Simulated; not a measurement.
# Tl2Ga2Se4, PBE: a self-consistent calculation at fixed positions

Program: an electronic-structure code (development build), plane waves with its own PAW datasets. The cell is disordered. It was generated, and needn't be a real material.

## Input

Lengths are in Å, energies in eV and positions fractional. Keys for the starting density, mixing and convergence are left out.

```yaml
crystal:
  lattice:
    - [5.596463, -0.46034, 0.544781]
    - [0.499865, 5.720211, 0.348102]
    - [-0.484894, 1.176194, 6.580849]
  atoms:
    - { symbol: Tl, position: [0.881261, 0.62707, 0.92726] }
    - { symbol: Tl, position: [0.352039, 0.407519, 0.189036] }
    - { symbol: Ga, position: [0.283991, 0.862488, 0.361551] }
    - { symbol: Ga, position: [0.430178, 0.950384, 0.895779] }
    - { symbol: Se, position: [0.338441, 0.457825, 0.714787] }
    - { symbol: Se, position: [0.818182, 0.480397, 0.408375] }
    - { symbol: Se, position: [0.746508, 0.964548, 0.516998] }
    - { symbol: Se, position: [0.899826, 0.084309, 0.090375] }
kpoints:
  mp_grid: { grid: [3, 3, 3], shift: [0.5, 0.5, 0.5] }
magnetization:
  spin_polarized: false
scf:
  occupations: { method: fermi_dirac }
  lower_state_search: "off"
hamiltonian:
  pseudopotentials: { kind: paw }
  xc: pbe
basis:
  ecutwfc: 420
```

## Result

- Free energy: -52330.0832 eV per cell, -6541.2604 eV per atom (its zero depends on the PAW datasets)
- Energy extrapolated to zero smearing: -52329.9943 eV per cell
- Valence electrons: 116
- k-points at the start of the run: 14
- Spin: not polarised

Electrons near each atom are the smooth valence density's integral over a sphere (radii in Å: Tl 1.40, Ga 1.40, Se 1.40). The spheres may overlap, only waves up to 11 Å⁻¹ are summed, and the values aren't ionic charges.

| Atom | Electrons |
|---|---|
| Tl 1 | 11.23 |
| Tl 2 | 11.23 |
| Ga 3 | 11.60 |
| Ga 4 | 11.57 |
| Se 5 | 14.76 |
| Se 6 | 14.69 |
| Se 7 | 14.70 |
| Se 8 | 14.76 |

Long-wave Fourier components of the smooth valence density, as its integral over the cell times exp(-iG·r), in electrons:

| h k l | d, Å | Re | Im |
|---|---|---|---|
| 0 0 1 | 6.527 | -1.76 | -7.18 |
| 1 0 0 | 5.641 | -1.76 | 5.99 |
| 0 1 0 | 5.601 | 0.30 | 4.43 |
| 0 1 1 | 4.828 | 0.14 | -9.81 |
| 1 0 1 | 4.282 | 9.22 | -19.3 |
| 1 0 -1 | 4.255 | -1.19 | 3.33 |
| 1 1 0 | 3.993 | -0.22 | 7.62 |
| 1 -1 0 | 3.957 | -0.94 | 9.89 |
| 0 1 -1 | 3.841 | 9.75 | -0.07 |
| 1 1 1 | 3.691 | -14.2 | -14.9 |
| 1 -1 -1 | 3.645 | 11.2 | -3.09 |
| 0 0 2 | 3.263 | 10.2 | 11.8 |
| 1 1 -1 | 3.178 | 11.0 | 12.9 |
| 1 -1 1 | 3.171 | -0.44 | 3.64 |

This state isn't known to be the ground state.
